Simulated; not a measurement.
# Cs2Sm2Hg2Se6, a composed functional: a self-consistent calculation at fixed positions

Program: an electronic-structure code (development build), plane waves with its own PAW datasets. The cell is strained, with displaced atoms. It was generated, and needn't be a real material.

## Input

Lengths are in Å, energies in eV and positions fractional. Keys for the starting density, mixing and convergence are left out.

```yaml
crystal:
  lattice:
    - [4.272594, -0.008547, -0.000472]
    - [2.152098, -7.968598, -0.008648]
    - [0.001225, -0.011807, -11.179888]
  atoms:
    - { symbol: Cs, position: [0.743675, 0.509375, 0.745457] }
    - { symbol: Cs, position: [0.23974, 0.494685, 0.248046] }
    - { symbol: Sm, position: [0.995989, 0.000235, 0.997064] }
    - { symbol: Sm, position: [0.986288, 0.001241, 0.491844] }
    - { symbol: Hg, position: [0.459579, 0.093239, 0.749783] }
    - { symbol: Hg, position: [0.534307, 0.912335, 0.248794] }
    - { symbol: Se, position: [0.363286, 0.244277, 0.962029] }
    - { symbol: Se, position: [0.620048, 0.75567, 0.458785] }
    - { symbol: Se, position: [0.6283, 0.753103, 0.033642] }
    - { symbol: Se, position: [0.374537, 0.249222, 0.539711] }
    - { symbol: Se, position: [0.083947, 0.864257, 0.750642] }
    - { symbol: Se, position: [0.936118, 0.123911, 0.264534] }
kpoints:
  mp_grid: { grid: [5, 3, 2], shift: [0.0, 0.0, 0.5] }
magnetization:
  spin_polarized: false
scf:
  occupations: { method: cold, width: 0.0856 }
  lower_state_search: "off"
hamiltonian:
  pseudopotentials: { kind: paw }
  xc: { exchange: pbe, correlation: lda }
basis:
  ecutwfc: 420
```

## Result

- Free energy: -88965.5259 eV per cell, -7413.7938 eV per atom (its zero depends on the PAW datasets)
- Energy extrapolated to zero smearing: -88965.5316 eV per cell
- Valence electrons: 186
- k-points at the start of the run: 15
- Spin: not polarised

Electrons near each atom are the smooth valence density's integral over a sphere (radii in Å: Cs 1.40, Sm 1.40, Hg 1.40, Se 1.40). The spheres may overlap, only waves up to 11 Å⁻¹ are summed, and the values aren't ionic charges.

| Atom | Electrons |
|---|---|
| Cs 1 | 6.72 |
| Cs 2 | 6.72 |
| Sm 3 | 13.66 |
| Sm 4 | 13.70 |
| Hg 5 | 18.60 |
| Hg 6 | 18.64 |
| Se 7 | 15.08 |
| Se 8 | 15.08 |
| Se 9 | 15.05 |
| Se 10 | 15.06 |
| Se 11 | 15.05 |
| Se 12 | 15.13 |

Long-wave Fourier components of the smooth valence density, as its integral over the cell times exp(-iG·r), in electrons:

| h k l | d, Å | Re | Im |
|---|---|---|---|
| 0 0 1 | 11.180 | -1.15 | -0.14 |
| 0 1 0 | 7.964 | 66.9 | 0.30 |
| 0 1 1 | 6.493 | 10.7 | -0.28 |
| 0 1 -1 | 6.480 | -11.7 | 2.84 |
| 0 0 2 | 5.590 | 1.25 | 4.62 |
| 0 1 2 | 4.580 | -9.67 | 3.55 |
| 0 1 -2 | 4.571 | -10.4 | -4.42 |
| 1 1 0 | 4.131 | -21.2 | -0.27 |
| 1 0 0 | 4.123 | -20.5 | -1.56 |
| 0 2 0 | 3.982 | -8.95 | -0.61 |
| 1 1 1 | 3.876 | -19.8 | -0.72 |
| 1 1 -1 | 3.874 | 15.2 | -0.65 |
| 1 0 -1 | 3.868 | -17.9 | -0.06 |
| 1 0 1 | 3.868 | 17.7 | -2.66 |

This state isn't known to be the ground state.
